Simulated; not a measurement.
# CrO3K, r2SCAN: a self-consistent calculation at fixed positions

Program: an electronic-structure code (development build), plane waves with its own PAW datasets. The cell is a known structure type with other elements put in, at an estimated volume. It was generated, and needn't be a real material.

## Input

Lengths are in Å, energies in eV and positions fractional. Keys for the starting density, mixing and convergence are left out.

```yaml
crystal:
  lattice:
    - [3.74673207, 0.0, 0.0]
    - [0.0, 3.74673207, 0.0]
    - [0.0, 0.0, 3.74673207]
  atoms:
    - { symbol: Cr, position: [0.0, 0.0, 0.0], spin: 1.0 }
    - { symbol: O, position: [0.5, 0.0, 0.0] }
    - { symbol: O, position: [0.0, 0.5, 0.0] }
    - { symbol: O, position: [0.0, 0.0, 0.5] }
    - { symbol: K, position: [0.5, 0.5, 0.5] }
kpoints:
  mp_grid: { grid: [5, 5, 5], shift: [0.0, 0.0, 0.0] }
magnetization:
  spin_polarized: true
scf:
  occupations: { method: fermi_dirac }
hamiltonian:
  pseudopotentials: { kind: paw }
  xc: r2scan
basis:
  ecutwfc: 500
```

## Result

- Free energy: -6632.1551 eV per cell, -1326.4310 eV per atom (its zero depends on the PAW datasets)
- Energy extrapolated to zero smearing: -6632.1309 eV per cell
- Valence electrons: 41
- k-points at the start of the run: 10
- Spin: collinear
- Total spin moment of the cell: about 0.9 μB

Electrons near each atom are the smooth valence density's integral over a sphere (radii in Å: Cr 1.40, O 0.95, K 1.40). The spheres may overlap, only waves up to 11 Å⁻¹ are summed, and the values aren't ionic charges. The spin moments are the program's own, from other spheres that don't overlap.

| Atom | Electrons | Spin moment, μB |
|---|---|---|
| Cr 1 | 14.95 | 0.96 |
| O 2 | 5.71 | -0.07 |
| O 3 | 5.71 | -0.07 |
| O 4 | 5.71 | -0.07 |
| K 5 | 8.02 | -0.01 |

Long-wave Fourier components of the smooth valence density, as its integral over the cell times exp(-iG·r), in electrons:

| h k l | d, Å | Re | Im |
|---|---|---|---|
| 0 0 1 | 3.747 | 9.27 | 0.00 |
| 0 1 0 | 3.747 | 9.27 | 0.00 |
| 1 0 0 | 3.747 | 9.27 | 0.00 |
| 0 1 1 | 2.649 | 8.71 | 0.00 |
| 0 1 -1 | 2.649 | 8.71 | 0.00 |
| 1 0 1 | 2.649 | 8.71 | 0.00 |
| 1 0 -1 | 2.649 | 8.71 | 0.00 |
| 1 1 0 | 2.649 | 8.71 | 0.00 |
| 1 -1 0 | 2.649 | 8.71 | 0.00 |
| 1 1 1 | 2.163 | -6.38 | 0.00 |
| 1 1 -1 | 2.163 | -6.38 | 0.00 |
| 1 -1 1 | 2.163 | -6.38 | 0.00 |
| 1 -1 -1 | 2.163 | -6.38 | 0.00 |
| 0 0 2 | 1.873 | 16.8 | 0.00 |

This state isn't known to be the ground state.
